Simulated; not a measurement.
# W2Cl8Se2, r2SCAN: a self-consistent calculation at fixed positions

Program: an electronic-structure code (development build), plane waves with its own PAW datasets. The cell is a known structure type with other elements put in, at an estimated volume. It was generated, and needn't be a real material.

## Input

Lengths are in Å, energies in eV and positions fractional. Keys for the starting density, mixing and convergence are left out.

```yaml
crystal:
  lattice:
    - [8.39416903, 0.0, 0.0]
    - [-2.23795139, 5.75786431, 0.0]
    - [-1.73396713, -0.14332337, 6.80113271]
  atoms:
    - { symbol: W, position: [0.7827, 0.1353, 0.2467] }
    - { symbol: W, position: [0.2173, 0.8647, 0.7533] }
    - { symbol: Cl, position: [0.5299, 0.0807, 0.2646] }
    - { symbol: Cl, position: [0.4701, 0.9193, 0.7354] }
    - { symbol: Cl, position: [0.0823, 0.1162, 0.3475] }
    - { symbol: Cl, position: [0.9177, 0.8838, 0.6525] }
    - { symbol: Se, position: [0.7067, 0.3079, 0.9685] }
    - { symbol: Se, position: [0.2933, 0.6921, 0.0315] }
    - { symbol: Cl, position: [0.7135, 0.4502, 0.4478] }
    - { symbol: Cl, position: [0.2865, 0.5498, 0.5522] }
    - { symbol: Cl, position: [0.8963, 0.7507, 0.1564] }
    - { symbol: Cl, position: [0.1037, 0.2493, 0.8436] }
kpoints:
  mp_grid: { grid: [3, 3, 3], shift: [0.5, 0.0, 0.0] }
magnetization:
  spin_polarized: false
scf:
  occupations: { method: gaussian, width: 0.0278 }
  lower_state_search: "off"
hamiltonian:
  pseudopotentials: { kind: paw }
  xc: r2scan
basis:
  ecutwfc: 500
```

## Result

- Free energy: -40415.6764 eV per cell, -3367.9730 eV per atom (its zero depends on the PAW datasets)
- Energy extrapolated to zero smearing: -40415.6760 eV per cell
- Valence electrons: 116
- k-points at the start of the run: 14
- Spin: not polarised

Electrons near each atom are the smooth valence density's integral over a sphere (radii in Å: W 1.40, Cl 1.28, Se 1.40). The spheres may overlap, only waves up to 11 Å⁻¹ are summed, and the values aren't ionic charges.

| Atom | Electrons |
|---|---|
| W 1 | 12.54 |
| W 2 | 12.54 |
| Cl 3 | 6.49 |
| Cl 4 | 6.49 |
| Cl 5 | 6.21 |
| Cl 6 | 6.21 |
| Se 7 | 15.10 |
| Se 8 | 15.10 |
| Cl 9 | 6.14 |
| Cl 10 | 6.14 |
| Cl 11 | 6.12 |
| Cl 12 | 6.12 |

Long-wave Fourier components of the smooth valence density, as the integral over the cell of the density times exp(-iG·r), in electrons:

| h k l | d, Å | Re | Im |
|---|---|---|---|
| 1 0 0 | 7.599 | 2.95 | 0.00 |
| 0 0 1 | 6.801 | 16.4 | 0.00 |
| 1 0 -1 | 5.801 | -28.2 | 0.00 |
| 0 1 0 | 5.757 | 12.2 | 0.00 |
| 1 -1 0 | 5.663 | -29.7 | 0.00 |
| 1 -1 -1 | 4.732 | -29.7 | 0.00 |
| 1 0 1 | 4.557 | 16.9 | 0.00 |
| 0 1 -1 | 4.440 | 8.49 | 0.00 |
| 0 1 1 | 4.349 | -17.4 | 0.00 |
| 1 -1 1 | 4.051 | -13.6 | 0.00 |
| 1 1 0 | 3.959 | 36.1 | 0.00 |
| 2 -1 0 | 3.868 | 39.2 | 0.00 |
| 2 0 0 | 3.799 | -30.4 | 0.00 |
| 2 -1 -1 | 3.751 | 16.6 | 0.00 |

This state isn't known to be the ground state.
